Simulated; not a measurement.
# Si2Al2K, r2SCANh: a self-consistent calculation at fixed positions

Program: an electronic-structure code (development build), plane waves with its own PAW datasets. The cell is a known structure type with other elements put in, then strained and with its atoms displaced. It was generated, and needn't be a real material.

## Input

Lengths are in Å, energies in eV and positions fractional. Keys for the starting density, mixing and convergence are left out.

```yaml
crystal:
  lattice:
    - [2.567805, 4.22366, 0.104929]
    - [-2.648796, 4.27042, 0.07094]
    - [0.035462, 0.105938, 5.226075]
  atoms:
    - { symbol: Si, position: [0.331934, 0.332121, 0.099225] }
    - { symbol: Si, position: [0.659806, 0.671102, 0.894779] }
    - { symbol: Al, position: [0.287491, 0.378621, 0.463729] }
    - { symbol: Al, position: [0.671463, 0.65576, 0.533474] }
    - { symbol: K, position: [0.005787, 0.992289, 0.021966] }
kpoints:
  mp_grid: { grid: [3, 3, 2], shift: [0, 0, 0] }
magnetization:
  spin_polarized: false
scf:
  occupations: { method: fermi_dirac }
hamiltonian:
  pseudopotentials: { kind: paw }
  xc: r2scanh
basis:
  ecutwfc: 500
```

## Result

The hybrid ran on the mesh above. Its free energy and density were then corrected to a 4×4×4 mesh, by adding the change that an r2SCAN run showed between the two meshes.

- Free energy: -3892.9431 eV per cell, -778.5886 eV per atom (its zero depends on the PAW datasets)
- Valence electrons: 23
- k-points at the start of the run: 10
- Spin: not polarised

Electrons near each atom are the smooth valence density's integral over a sphere (radii in Å: Si 1.40, Al 1.40, K 1.40). The spheres may overlap, only waves up to 11 Å⁻¹ are summed, and the values aren't ionic charges.

| Atom | Electrons |
|---|---|
| Si 1 | 3.36 |
| Si 2 | 3.37 |
| Al 3 | 2.33 |
| Al 4 | 2.36 |
| K 5 | 7.98 |

Long-wave Fourier components of the smooth valence density, as its integral over the cell times exp(-iG·r), in electrons:

| h k l | d, Å | Re | Im |
|---|---|---|---|
| 0 0 1 | 5.222 | 7.89 | -0.93 |
| 0 1 0 | 4.482 | 2.53 | 0.55 |
| 1 0 0 | 4.407 | 3.27 | -0.42 |
| 1 1 0 | 4.244 | 3.00 | 0.01 |
| 1 0 1 | 3.424 | 2.75 | -1.10 |
| 0 1 1 | 3.418 | 3.44 | -0.58 |
| 0 1 -1 | 3.385 | 7.24 | 0.85 |
| 1 1 1 | 3.362 | 7.02 | -0.64 |
| 1 0 -1 | 3.314 | 6.74 | 0.66 |
| 1 1 -1 | 3.229 | 3.01 | 0.80 |
| 0 0 2 | 2.611 | 4.36 | -1.20 |
| 1 -1 0 | 2.608 | 5.93 | -0.23 |
| 1 2 0 | 2.507 | 5.45 | 0.23 |
| 2 1 0 | 2.467 | 5.20 | -0.03 |

This state isn't known to be the ground state.
